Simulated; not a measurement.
# GeRbI3, PBE: a self-consistent calculation at fixed positions

Program: an electronic-structure code (development build), plane waves with its own PAW datasets. The cell is strained, with displaced atoms. It was generated, and needn't be a real material.

## Input

Lengths are in Å, energies in eV and positions fractional. Keys for the starting density, mixing and convergence are left out.

```yaml
crystal:
  lattice:
    - [6.041519, -0.046098, -0.020434]
    - [-0.046098, 6.007447, -0.00048]
    - [-0.020434, -0.00048, 6.023393]
  atoms:
    - { symbol: Ge, position: [0.001086, 0.994395, 0.022189] }
    - { symbol: Rb, position: [0.508664, 0.49996, 0.490802] }
    - { symbol: I, position: [0.481012, 0.00976, 0.992284] }
    - { symbol: I, position: [0.98146, 0.495189, 0.987661] }
    - { symbol: I, position: [0.012219, 0.996463, 0.498923] }
kpoints:
  mp_grid: { grid: [3, 3, 3], shift: [0.0, 0.0, 0.0] }
magnetization:
  spin_polarized: false
scf:
  occupations: { method: fermi_dirac, width: 0.0684 }
  lower_state_search: "off"
hamiltonian:
  pseudopotentials: { kind: paw }
  xc: pbe
basis:
  ecutwfc: 420
```

## Result

- Free energy: -30105.1634 eV per cell, -6021.0327 eV per atom (its zero depends on the PAW datasets)
- Energy extrapolated to zero smearing: -30105.1634 eV per cell
- Valence electrons: 74
- k-points at the start of the run: 14
- Spin: not polarised

Electrons near each atom are the smooth valence density's integral over a sphere (radii in Å: Ge 1.40, Rb 1.40, I 1.40). The spheres may overlap, only waves up to 11 Å⁻¹ are summed, and the values aren't ionic charges.

| Atom | Electrons |
|---|---|
| Ge 1 | 12.44 |
| Rb 2 | 7.41 |
| I 3 | 15.07 |
| I 4 | 15.07 |
| I 5 | 15.07 |

Long-wave Fourier components of the smooth valence density, as the integral over the cell of the density times exp(-iG·r), in electrons:

| h k l | d, Å | Re | Im |
|---|---|---|---|
| 1 0 0 | 6.041 | 20.0 | -0.87 |
| 0 0 1 | 6.023 | 19.9 | -0.37 |
| 0 1 0 | 6.007 | 20.0 | -0.59 |
| 1 -1 0 | 4.293 | 4.22 | -5.51 |
| 1 0 -1 | 4.280 | 3.97 | 1.50 |
| 0 1 -1 | 4.254 | 3.80 | 0.62 |
| 0 1 1 | 4.253 | 4.04 | -2.75 |
| 1 0 1 | 4.251 | 3.89 | -0.39 |
| 1 1 0 | 4.227 | 4.15 | -3.31 |
| 1 -1 -1 | 3.503 | -28.7 | 1.16 |
| 1 -1 1 | 3.488 | -28.4 | -5.27 |
| 1 1 -1 | 3.468 | -28.7 | 2.06 |
| 1 1 1 | 3.452 | -28.2 | -4.33 |
| 2 0 0 | 3.020 | 43.6 | 2.64 |

This state isn't known to be the ground state.
